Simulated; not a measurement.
# NiNC2S2, a composed functional: a self-consistent calculation at fixed positions

Program: an electronic-structure code (development build), plane waves with its own PAW datasets. The cell is a crystal's, with a point defect. It was generated, and needn't be a real material.

## Input

Lengths are in Å, energies in eV and positions fractional. Keys for the starting density, mixing and convergence are left out.

```yaml
crystal:
  lattice:
    - [-0.017906, 3.78656, -0.013783]
    - [5.403813, -1.919274, 0.005646]
    - [1.905311, 0.013209, -6.014126]
  atoms:
    - { symbol: Ni, position: [0.966568, 0.9876, 0.016486], spin: 2.0 }
    - { symbol: "N", position: [0.138222, 0.262139, 0.168546], spin: 0.0 }
    - { symbol: C, position: [0.762034, 0.527702, 0.789741], spin: 0.0 }
    - { symbol: C, position: [0.2587, 0.484167, 0.195338], spin: 0.0 }
    - { symbol: S, position: [0.633055, 0.233663, 0.762538], spin: 0.0 }
    - { symbol: S, position: [0.385469, 0.763425, 0.249387], spin: 0.0 }
kpoints:
  mp_grid: { grid: [5, 4, 3], shift: [0, 0, 0] }
magnetization:
  spin_polarized: true
scf:
  occupations: { method: gaussian, width: 0.181 }
hamiltonian:
  pseudopotentials: { kind: paw }
  xc:
    exchange: pbe
    correlation: pbe
    exx: { coeff: 0.306, omega: 0.254 }
basis:
  ecutwfc: 420
```

## Result

- Free energy: -8523.5381 eV per cell, -1420.5897 eV per atom (its zero depends on the PAW datasets)
- Energy extrapolated to zero smearing: -8523.5381 eV per cell
- Valence electrons: 43
- k-points at the start of the run: 31
- Spin: collinear
- Total spin moment of the cell: about 1.0 μB

Electrons near each atom are the smooth valence density's integral over a sphere (radii in Å: Ni 1.38, N 1.02, C 1.06, S 1.32). The spheres may overlap, only waves up to 11 Å⁻¹ are summed, and the values aren't ionic charges. The spin moments are the program's own, from other spheres that don't overlap.

| Atom | Electrons | Spin moment, μB |
|---|---|---|
| Ni 1 | 17.25 | 1.42 |
| N 2 | 5.14 | 0.04 |
| C 3 | 3.51 | -0.30 |
| C 4 | 4.50 | -0.01 |
| S 5 | 5.64 | 0.04 |
| S 6 | 5.70 | 0.02 |

Long-wave Fourier components of the smooth valence density, as its integral over the cell times exp(-iG·r), in electrons:

| h k l | d, Å | Re | Im |
|---|---|---|---|
| 0 0 1 | 6.014 | 21.0 | -5.48 |
| 0 1 0 | 5.142 | 10.0 | -2.83 |
| 0 1 1 | 4.667 | 17.5 | -2.61 |
| 1 -1 0 | 3.566 | 12.7 | 4.88 |
| 1 0 0 | 3.540 | 12.0 | 0.48 |
| 0 1 -1 | 3.430 | 10.2 | 0.40 |
| 1 0 1 | 3.211 | 3.97 | -1.33 |
| 1 -1 -1 | 3.208 | 4.33 | 7.10 |
| 0 1 2 | 3.024 | 14.1 | 0.21 |
| 0 0 2 | 3.007 | 2.73 | -5.60 |
| 1 -1 1 | 2.944 | 23.6 | -0.72 |
| 1 0 -1 | 2.913 | 23.2 | 4.28 |
| 0 2 1 | 2.674 | 14.4 | 3.42 |
| 0 2 0 | 2.571 | 8.92 | 1.99 |

This state isn't known to be the ground state.
